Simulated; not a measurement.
# HoClO4Bi2, a composed functional: a self-consistent calculation at fixed positions

Program: an electronic-structure code (development build), plane waves with its own PAW datasets. The cell is strained, with displaced atoms. It was generated, and needn't be a real material.

## Input

Lengths are in Å, energies in eV and positions fractional. Keys for the starting density, mixing and convergence are left out.

```yaml
crystal:
  lattice:
    - [3.699415, -0.090429, 0.011029]
    - [-0.090429, 3.79443, 0.040534]
    - [0.025457, 0.09356, 8.562642]
  atoms:
    - { symbol: Ho, position: [0.000437, 0.000576, 0.999024] }
    - { symbol: Cl, position: [0.999079, 0.988675, 0.500896] }
    - { symbol: O, position: [0.496447, 0.000466, 0.845295] }
    - { symbol: O, position: [0.022605, 0.505535, 0.848604] }
    - { symbol: O, position: [0.49032, 0.990882, 0.153155] }
    - { symbol: O, position: [0.995821, 0.49548, 0.152094] }
    - { symbol: Bi, position: [0.495314, 0.50303, 0.718792] }
    - { symbol: Bi, position: [0.492938, 0.509651, 0.278208] }
kpoints:
  mp_grid: { grid: [5, 5, 2], shift: [0.5, 0.0, 0.0] }
magnetization:
  spin_polarized: false
scf:
  occupations: { method: fermi_dirac, width: 0.0173 }
  lower_state_search: "off"
hamiltonian:
  pseudopotentials: { kind: paw }
  xc: { exchange: pbe, correlation: pbe }
basis:
  ecutwfc: 420
```

## Result

- Free energy: -39462.8841 eV per cell, -4932.8605 eV per atom (its zero depends on the PAW datasets)
- Energy extrapolated to zero smearing: -39462.8675 eV per cell
- Valence electrons: 82
- k-points at the start of the run: 26
- Spin: not polarised

Electrons near each atom are the smooth valence density's integral over a sphere (radii in Å: Ho 1.40, Cl 1.28, O 0.95, Bi 1.40). The spheres may overlap, only waves up to 11 Å⁻¹ are summed, and the values aren't ionic charges.

| Atom | Electrons |
|---|---|
| Ho 1 | 19.23 |
| Cl 2 | 6.23 |
| O 3 | 5.76 |
| O 4 | 5.77 |
| O 5 | 5.77 |
| O 6 | 5.77 |
| Bi 7 | 12.91 |
| Bi 8 | 12.92 |

Long-wave Fourier components of the smooth valence density, as the integral over the cell of the density times exp(-iG·r), in electrons:

| h k l | d, Å | Re | Im |
|---|---|---|---|
| 0 0 1 | 8.561 | 21.4 | 0.13 |
| 0 0 2 | 4.280 | -5.20 | -0.24 |
| 0 1 0 | 3.790 | 0.98 | 1.33 |
| 1 0 0 | 3.696 | 0.99 | -1.69 |
| 0 1 1 | 3.494 | 14.4 | -0.13 |
| 0 1 -1 | 3.438 | 13.6 | -0.48 |
| 1 0 1 | 3.402 | 14.4 | -0.46 |
| 1 0 -1 | 3.385 | 13.7 | -0.57 |
| 0 1 2 | 2.869 | 30.0 | -0.09 |
| 0 0 3 | 2.854 | 0.89 | 0.46 |
| 0 1 -2 | 2.808 | 29.6 | -0.78 |
| 1 0 2 | 2.807 | 30.5 | 1.13 |
| 1 0 -2 | 2.788 | 29.1 | 0.38 |
| 1 -1 0 | 2.713 | 12.7 | 1.21 |

This state isn't known to be the ground state. Spin polarisation was switched off, and a magnetic state may lie much lower.
